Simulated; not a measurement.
# P2Cs2Mn2, a composed functional: a self-consistent calculation at fixed positions

Program: an electronic-structure code (development build), plane waves with its own PAW datasets. The cell matches entry 1521905 of the Crystallography Open Database, at 1.013 times its volume per atom.

## Input

Lengths are in Å, energies in eV and positions fractional. Keys for the starting density, mixing and convergence are left out.

```yaml
crystal:
  lattice:
    - [4.298077, 0.0, 0.0]
    - [0.0, 4.298077, 0.0]
    - [0.0, 0.0, 8.773902]
  atoms:
    - { symbol: P, position: [0.0, 0.5, 0.15] }
    - { symbol: P, position: [0.5, 0.0, 0.85] }
    - { symbol: Cs, position: [0.0, 0.5, 0.655] }
    - { symbol: Cs, position: [0.5, 0.0, 0.345] }
    - { symbol: Mn, position: [0.0, 0.0, 0.0], spin: 4.5 }
    - { symbol: Mn, position: [0.5, 0.5, 0.0], spin: -4.5 }
kpoints:
  mp_grid: { grid: [3, 3, 1], shift: [0, 0, 0] }
magnetization:
  spin_polarized: true
scf:
  occupations: { method: gaussian, width: 0.0995 }
hamiltonian:
  pseudopotentials: { kind: paw }
  xc:
    exchange: hjs_pbesol
    correlation: pbesol
    exx: { coeff: 0.163, omega: 0.249 }
basis:
  ecutwfc: 420
```

## Result

The hybrid ran on the mesh above. Its free energy and density were then corrected to a 4×4×2 mesh, by adding the change that a PBEsol run showed between the two meshes.

- Free energy: -20444.9157 eV per cell, -3407.4860 eV per atom (its zero depends on the PAW datasets)
- Valence electrons: 58
- k-points at the start of the run: 3
- Spin: collinear
- Total spin moment of the cell: about 0.0 μB

Electrons near each atom are the smooth valence density's integral over a sphere (radii in Å: P 1.39, Cs 1.40, Mn 1.40). The spheres may overlap, only waves up to 11 Å⁻¹ are summed, and the values aren't ionic charges. The spin moments are the program's own, from other spheres that don't overlap.

| Atom | Electrons | Spin moment, μB |
|---|---|---|
| P 1 | 4.60 | 0.00 |
| P 2 | 4.60 | 0.00 |
| Cs 3 | 6.70 | 0.00 |
| Cs 4 | 6.70 | 0.00 |
| Mn 5 | 14.17 | 4.01 |
| Mn 6 | 14.17 | -4.01 |

Long-wave Fourier components of the smooth valence density, as its integral over the cell times exp(-iG·r), in electrons:

| h k l | d, Å | Re | Im |
|---|---|---|---|
| 0 0 1 | 8.774 | 25.2 | 0.00 |
| 0 0 2 | 4.387 | 18.6 | 0.00 |
| 0 1 1 | 3.860 | 0.00 | -2.70 |
| 0 1 -1 | 3.860 | 0.00 | 2.70 |
| 1 0 1 | 3.860 | 0.00 | 2.70 |
| 1 0 -1 | 3.860 | 0.00 | -2.70 |
| 0 1 2 | 3.070 | 0.00 | 9.40 |
| 0 1 -2 | 3.070 | 0.00 | -9.40 |
| 1 0 2 | 3.070 | 0.00 | -9.40 |
| 1 0 -2 | 3.070 | 0.00 | 9.40 |
| 1 1 0 | 3.039 | 10.8 | 0.00 |
| 1 -1 0 | 3.039 | 10.8 | 0.00 |
| 0 0 3 | 2.925 | 22.7 | 0.00 |
| 1 1 1 | 2.872 | 21.3 | 0.00 |

This state isn't known to be the ground state.
